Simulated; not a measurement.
# KIr3O8, a composed functional: a self-consistent calculation at fixed positions

Program: an electronic-structure code (development build), plane waves with its own PAW datasets. The cell is a crystal's, with a point defect. It was generated, and needn't be a real material.

## Input

Lengths are in Å, energies in eV and positions fractional. Keys for the starting density, mixing and convergence are left out.

```yaml
crystal:
  lattice:
    - [-0.094405, -0.03907, 3.081422]
    - [5.368812, -5.345504, 1.452434]
    - [5.075497, 4.957783, -1.753645]
  atoms:
    - { symbol: K, position: [0.525198, 0.004234, 0.018665] }
    - { symbol: Ir, position: [0.143386, 0.160596, 0.498782] }
    - { symbol: Ir, position: [0.305006, 0.473812, 0.186509] }
    - { symbol: Ir, position: [0.767309, 0.807077, 0.452558] }
    - { symbol: O, position: [0.567456, 0.282637, 0.389808] }
    - { symbol: O, position: [0.75826, 0.628471, 0.285152] }
    - { symbol: O, position: [0.50567, 0.704924, 0.595932] }
    - { symbol: O, position: [0.209556, 0.377216, 0.721687] }
    - { symbol: O, position: [0.822345, 0.039435, 0.659706] }
    - { symbol: O, position: [0.861351, 0.357175, 0.055092] }
    - { symbol: O, position: [0.207421, 0.924392, 0.352248] }
    - { symbol: O, position: [0.172948, 0.664576, 0.958693] }
kpoints:
  mp_grid: { grid: [6, 3, 3], shift: [0.0, 0.0, 0.0] }
magnetization:
  spin_polarized: false
scf:
  occupations: { method: fermi_dirac }
  lower_state_search: "off"
hamiltonian:
  pseudopotentials: { kind: paw }
  xc: { exchange: r2scan, correlation: pbesol }
total_charge: 2
basis:
  ecutwfc: 500
```

## Result

- Free energy: -41987.6652 eV per cell, -3498.9721 eV per atom (its zero depends on the PAW datasets)
- Energy extrapolated to zero smearing: -41987.4924 eV per cell
- Valence electrons: 106
- k-points at the start of the run: 28
- Spin: not polarised

Electrons near each atom are the smooth valence density's integral over a sphere (radii in Å: K 1.40, Ir 1.40, O 0.95). The spheres may overlap, only waves up to 11 Å⁻¹ are summed, and the values aren't ionic charges.

| Atom | Electrons |
|---|---|
| K 1 | 7.78 |
| Ir 2 | 16.03 |
| Ir 3 | 16.10 |
| Ir 4 | 16.99 |
| O 5 | 5.76 |
| O 6 | 5.80 |
| O 7 | 5.60 |
| O 8 | 5.11 |
| O 9 | 5.54 |
| O 10 | 5.56 |
| O 11 | 5.87 |
| O 12 | 5.22 |

Long-wave Fourier components of the smooth valence density, as its integral over the cell times exp(-iG·r), in electrons:

| h k l | d, Å | Re | Im |
|---|---|---|---|
| 0 1 0 | 7.593 | -0.36 | 0.34 |
| 0 0 1 | 7.037 | -22.6 | -19.6 |
| 0 1 1 | 5.204 | -14.8 | 8.49 |
| 0 1 -1 | 5.120 | -21.2 | -13.0 |
| 0 2 0 | 3.797 | -1.72 | 1.95 |
| 0 0 2 | 3.518 | 16.2 | -2.65 |
| 0 2 1 | 3.364 | 27.4 | -1.49 |
| 0 2 -1 | 3.319 | 14.8 | 9.57 |
| 0 1 2 | 3.212 | 11.0 | 10.1 |
| 0 1 -2 | 3.173 | 26.2 | -7.18 |
| 1 0 -1 | 3.000 | -3.22 | -10.6 |
| 1 1 -1 | 2.970 | 3.43 | 9.75 |
| 1 0 0 | 2.924 | -0.33 | -4.78 |
| 1 1 0 | 2.903 | -9.08 | 3.58 |

This state isn't known to be the ground state.
